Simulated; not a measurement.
# Cr4I4, a composed functional: a self-consistent calculation at fixed positions

Program: an electronic-structure code (development build), plane waves with its own PAW datasets. The cell is a known structure type with other elements put in, at an estimated volume. It was generated, and needn't be a real material.

## Input

Lengths are in Å, energies in eV and positions fractional. Keys for the starting density, mixing and convergence are left out.

```yaml
crystal:
  lattice:
    - [6.712044, 0.0, 0.0]
    - [0.0, 6.241023, 0.0]
    - [0.0, 0.0, 3.97156]
  atoms:
    - { symbol: Cr, position: [0.189, 0.002, 0.25] }
    - { symbol: Cr, position: [0.811, 0.998, 0.75] }
    - { symbol: Cr, position: [0.689, 0.498, 0.75] }
    - { symbol: Cr, position: [0.311, 0.502, 0.25] }
    - { symbol: I, position: [0.572, 0.231, 0.25] }
    - { symbol: I, position: [0.428, 0.769, 0.75] }
    - { symbol: I, position: [0.072, 0.269, 0.75] }
    - { symbol: I, position: [0.928, 0.731, 0.25] }
kpoints:
  mp_grid: { grid: [2, 2, 3], shift: [0, 0, 0] }
magnetization:
  spin_polarized: false
scf:
  occupations: { method: fermi_dirac, width: 0.0213 }
hamiltonian:
  pseudopotentials: { kind: paw }
  xc:
    exchange: pbe
    correlation: pbe
    exx: { coeff: 0.109, omega: 0.294 }
basis:
  ecutwfc: 420
```

## Result

The hybrid ran on the mesh above. Its free energy and density were then corrected to a 3×3×5 mesh, by adding the change that a PBE run showed between the two meshes.

- Free energy: -43557.5079 eV per cell, -5444.6885 eV per atom (its zero depends on the PAW datasets)
- Valence electrons: 124
- k-points at the start of the run: 8
- Spin: not polarised

Electrons near each atom are the smooth valence density's integral over a sphere (radii in Å: Cr 1.40, I 1.40). The spheres may overlap, only waves up to 11 Å⁻¹ are summed, and the values aren't ionic charges.

| Atom | Electrons |
|---|---|
| Cr 1 | 13.37 |
| Cr 2 | 13.37 |
| Cr 3 | 13.37 |
| Cr 4 | 13.37 |
| I 5 | 15.26 |
| I 6 | 15.26 |
| I 7 | 15.26 |
| I 8 | 15.26 |

Long-wave Fourier components of the smooth valence density, as its integral over the cell times exp(-iG·r), in electrons:

| h k l | d, Å | Re | Im |
|---|---|---|---|
| 1 1 0 | 4.571 | 11.8 | 0.00 |
| 1 -1 0 | 4.571 | 11.8 | 0.00 |
| 1 0 1 | 3.418 | -18.3 | 0.00 |
| 1 0 -1 | 3.418 | 18.3 | 0.00 |
| 2 0 0 | 3.356 | -1.67 | 0.00 |
| 0 2 0 | 3.120 | -1.69 | 0.00 |
| 1 1 1 | 2.998 | 35.7 | 0.00 |
| 1 1 -1 | 2.998 | -35.7 | 0.00 |
| 1 -1 1 | 2.998 | -35.7 | 0.00 |
| 1 -1 -1 | 2.998 | 35.7 | 0.00 |
| 2 1 0 | 2.956 | -31.3 | 0.00 |
| 2 -1 0 | 2.956 | 31.3 | 0.00 |
| 1 2 0 | 2.830 | 3.09 | 0.00 |
| 1 -2 0 | 2.830 | -3.09 | 0.00 |

This state isn't known to be the ground state.
